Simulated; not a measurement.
# C, a composed functional: a self-consistent calculation at fixed positions

Program: an electronic-structure code (development build), plane waves with its own PAW datasets. The system is an isolated atom, molecule or cluster in a periodic box.

## Input

Lengths are in Å, energies in eV and positions fractional. Keys for the starting density, mixing and convergence are left out.

```yaml
crystal:
  lattice:
    - [8.812797, 0.0, 0.0]
    - [0.0, 9.014005, 0.0]
    - [0.0, 0.0, 11.338937]
  atoms:
    - { symbol: C, position: [0.643336, 0.640159, 0.355378] }
kpoints:
  mp_grid: { grid: [1, 1, 1], shift: [0.0, 0.0, 0.0] }
magnetization:
  spin_polarized: false
scf:
  occupations: { method: fermi_dirac }
  lower_state_search: "off"
hamiltonian:
  pseudopotentials: { kind: paw }
  xc: { exchange: slater, correlation: pbe }
basis:
  ecutwfc: 420
```

## Result

- Free energy: -227.3457 eV per cell, -227.3457 eV per atom (its zero depends on the PAW datasets)
- Energy extrapolated to zero smearing: -227.1548 eV per cell
- Valence electrons: 4
- k-points at the start of the run: 1
- Spin: not polarised

Electrons near each atom are the smooth valence density's integral over a sphere (radii in Å: C 1.06). The spheres may overlap, only waves up to 11 Å⁻¹ are summed, and the values aren't ionic charges.

| Atom | Electrons |
|---|---|
| C 1 | 2.84 |

Long-wave Fourier components of the smooth valence density, as its integral over the cell times exp(-iG·r), in electrons:

| h k l | d, Å | Re | Im |
|---|---|---|---|
| 0 0 1 | 11.339 | -2.34 | -3.00 |
| 0 1 0 | 9.014 | -2.35 | 2.85 |
| 1 0 0 | 8.813 | -2.28 | 2.88 |
| 0 1 1 | 7.056 | 3.51 | 0.10 |
| 0 1 -1 | 7.056 | -0.76 | -3.43 |
| 1 0 1 | 6.958 | 3.50 | 0.03 |
| 1 0 -1 | 6.958 | -0.83 | -3.40 |
| 1 1 0 | 6.301 | -0.71 | -3.32 |
| 1 -1 0 | 6.301 | 3.40 | -0.07 |
| 0 0 2 | 5.670 | -0.80 | 3.18 |
| 1 1 1 | 5.508 | -2.08 | 2.48 |
| 1 1 -1 | 5.508 | 2.91 | 1.41 |
| 1 -1 1 | 5.508 | -2.04 | -2.51 |
| 1 -1 -1 | 5.508 | -1.94 | 2.59 |

This state isn't known to be the ground state.
